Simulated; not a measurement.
# Cu2P2Na4, r2SCAN: a self-consistent calculation at fixed positions

Program: an electronic-structure code (development build), plane waves with its own PAW datasets. The cell is strained, with displaced atoms. It was generated, and needn't be a real material.

## Input

Lengths are in Å, energies in eV and positions fractional. Keys for the starting density, mixing and convergence are left out.

```yaml
crystal:
  lattice:
    - [4.301937, 3.332929, -0.064628]
    - [4.58111, -3.679695, 0.186189]
    - [-0.074311, 0.190449, -5.290677]
  atoms:
    - { symbol: Cu, position: [0.504903, 0.505056, 0.017221] }
    - { symbol: Cu, position: [0.454533, 0.505348, 0.442232] }
    - { symbol: P, position: [0.285157, 0.736943, 0.751626] }
    - { symbol: P, position: [0.721674, 0.247628, 0.218175] }
    - { symbol: Na, position: [0.680688, 0.963132, 0.747195] }
    - { symbol: Na, position: [0.337859, 0.05138, 0.224476] }
    - { symbol: Na, position: [0.952928, 0.667415, 0.246411] }
    - { symbol: Na, position: [0.036101, 0.278961, 0.804088] }
kpoints:
  mp_grid: { grid: [4, 3, 4], shift: [0.0, 0.5, 0.0] }
magnetization:
  spin_polarized: false
scf:
  occupations: { method: gaussian, width: 0.0154 }
  lower_state_search: "off"
hamiltonian:
  pseudopotentials: { kind: paw }
  xc: r2scan
basis:
  ecutwfc: 500
```

## Result

- Free energy: -20737.8086 eV per cell, -2592.2261 eV per atom (its zero depends on the PAW datasets)
- Energy extrapolated to zero smearing: -20737.8086 eV per cell
- Valence electrons: 84
- k-points at the start of the run: 26
- Spin: not polarised

Electrons near each atom are the smooth valence density's integral over a sphere (radii in Å: Cu 1.40, P 1.39, Na 1.40). The spheres may overlap, only waves up to 11 Å⁻¹ are summed, and the values aren't ionic charges.

| Atom | Electrons |
|---|---|
| Cu 1 | 19.04 |
| Cu 2 | 19.05 |
| P 3 | 4.73 |
| P 4 | 4.96 |
| Na 5 | 8.27 |
| Na 6 | 8.32 |
| Na 7 | 8.24 |
| Na 8 | 8.27 |

Long-wave Fourier components of the smooth valence density, as the integral over the cell of the density times exp(-iG·r), in electrons:

| h k l | d, Å | Re | Im |
|---|---|---|---|
| 0 1 0 | 5.703 | -25.3 | -0.48 |
| 1 0 0 | 5.290 | -27.6 | -3.34 |
| 0 0 1 | 5.279 | 5.79 | -8.28 |
| 1 1 0 | 4.430 | 20.4 | 2.64 |
| 0 1 -1 | 4.022 | -3.93 | -13.2 |
| 1 0 1 | 3.812 | -4.81 | 11.1 |
| 0 1 1 | 3.742 | 3.37 | 6.62 |
| 1 0 -1 | 3.666 | 5.60 | -3.80 |
| 1 -1 0 | 3.492 | 21.0 | 5.43 |
| 1 1 -1 | 3.434 | -2.95 | -3.81 |
| 1 1 1 | 3.355 | 2.94 | -10.7 |
| 1 -1 1 | 3.011 | -23.8 | -7.96 |
| 0 2 0 | 2.852 | 26.9 | -6.47 |
| 1 -1 -1 | 2.823 | 25.2 | 1.11 |

This state isn't known to be the ground state.
